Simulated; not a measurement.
# Pr4Pb2Zn10, a composed functional: a self-consistent calculation at fixed positions

Program: an electronic-structure code (development build), plane waves with its own PAW datasets. The cell is strained, with displaced atoms. It was generated, and needn't be a real material.

## Input

Lengths are in Å, energies in eV and positions fractional. Keys for the starting density, mixing and convergence are left out.

```yaml
crystal:
  lattice:
    - [4.573182, -0.002995, -0.010539]
    - [2.29217, -8.595849, -0.006751]
    - [0.021544, -0.001625, -9.288162]
  atoms:
    - { symbol: Pr, position: [0.794787, 0.407451, 0.745775] }
    - { symbol: Pr, position: [0.195172, 0.591234, 0.255869] }
    - { symbol: Pr, position: [0.995801, 0.999039, 0.998148] }
    - { symbol: Pr, position: [0.007232, 0.997245, 0.494317] }
    - { symbol: Pb, position: [0.429262, 0.117173, 0.750253] }
    - { symbol: Pb, position: [0.549172, 0.885992, 0.248393] }
    - { symbol: Zn, position: [0.190824, 0.63118, 0.895599] }
    - { symbol: Zn, position: [0.804763, 0.373994, 0.3902] }
    - { symbol: Zn, position: [0.815052, 0.37273, 0.108853] }
    - { symbol: Zn, position: [0.19214, 0.623098, 0.613406] }
    - { symbol: Zn, position: [0.346446, 0.319125, 0.982971] }
    - { symbol: Zn, position: [0.658141, 0.686895, 0.489331] }
    - { symbol: Zn, position: [0.657268, 0.686413, 0.022074] }
    - { symbol: Zn, position: [0.345539, 0.317239, 0.517585] }
    - { symbol: Zn, position: [0.611169, 0.78074, 0.741171] }
    - { symbol: Zn, position: [0.386613, 0.223222, 0.24953] }
kpoints:
  mp_grid: { grid: [4, 2, 2], shift: [0.0, 0.0, 0.0] }
magnetization:
  spin_polarized: false
scf:
  occupations: { method: fermi_dirac }
  lower_state_search: "off"
hamiltonian:
  pseudopotentials: { kind: paw }
  xc: { exchange: b88, correlation: pbe }
basis:
  ecutwfc: 420
```

## Result

- Free energy: -85026.8194 eV per cell, -5314.1762 eV per atom (its zero depends on the PAW datasets)
- Energy extrapolated to zero smearing: -85025.8049 eV per cell
- Valence electrons: 200
- k-points at the start of the run: 12
- Spin: not polarised

Electrons near each atom are the smooth valence density's integral over a sphere (radii in Å: Pr 1.40, Pb 1.40, Zn 1.40). The spheres may overlap, only waves up to 11 Å⁻¹ are summed, and the values aren't ionic charges.

| Atom | Electrons |
|---|---|
| Pr 1 | 10.40 |
| Pr 2 | 10.39 |
| Pr 3 | 10.34 |
| Pr 4 | 10.34 |
| Pb 5 | 12.20 |
| Pb 6 | 12.21 |
| Zn 7 | 11.25 |
| Zn 8 | 11.26 |
| Zn 9 | 11.25 |
| Zn 10 | 11.26 |
| Zn 11 | 11.29 |
| Zn 12 | 11.32 |
| Zn 13 | 11.28 |
| Zn 14 | 11.31 |
| Zn 15 | 11.15 |
| Zn 16 | 11.16 |

Long-wave Fourier components of the smooth valence density, as its integral over the cell times exp(-iG·r), in electrons:

| h k l | d, Å | Re | Im |
|---|---|---|---|
| 0 0 1 | 9.288 | -0.81 | -0.21 |
| 0 1 0 | 8.594 | -23.2 | 0.27 |
| 0 1 1 | 6.309 | -9.23 | -0.42 |
| 0 1 -1 | 6.307 | 10.2 | -0.11 |
| 0 0 2 | 4.644 | 6.40 | -2.06 |
| 1 1 0 | 4.421 | -18.4 | -0.35 |
| 1 0 0 | 4.418 | -19.9 | -1.21 |
| 0 2 0 | 4.297 | -20.8 | 1.72 |
| 0 1 2 | 4.086 | -8.21 | 2.07 |
| 0 1 -2 | 4.085 | -11.3 | -0.42 |
| 1 1 1 | 3.999 | -4.71 | 0.85 |
| 1 0 1 | 3.996 | 6.74 | -0.69 |
| 1 1 -1 | 3.985 | 5.70 | 0.74 |
| 1 0 -1 | 3.983 | -5.27 | 0.25 |

This state isn't known to be the ground state.
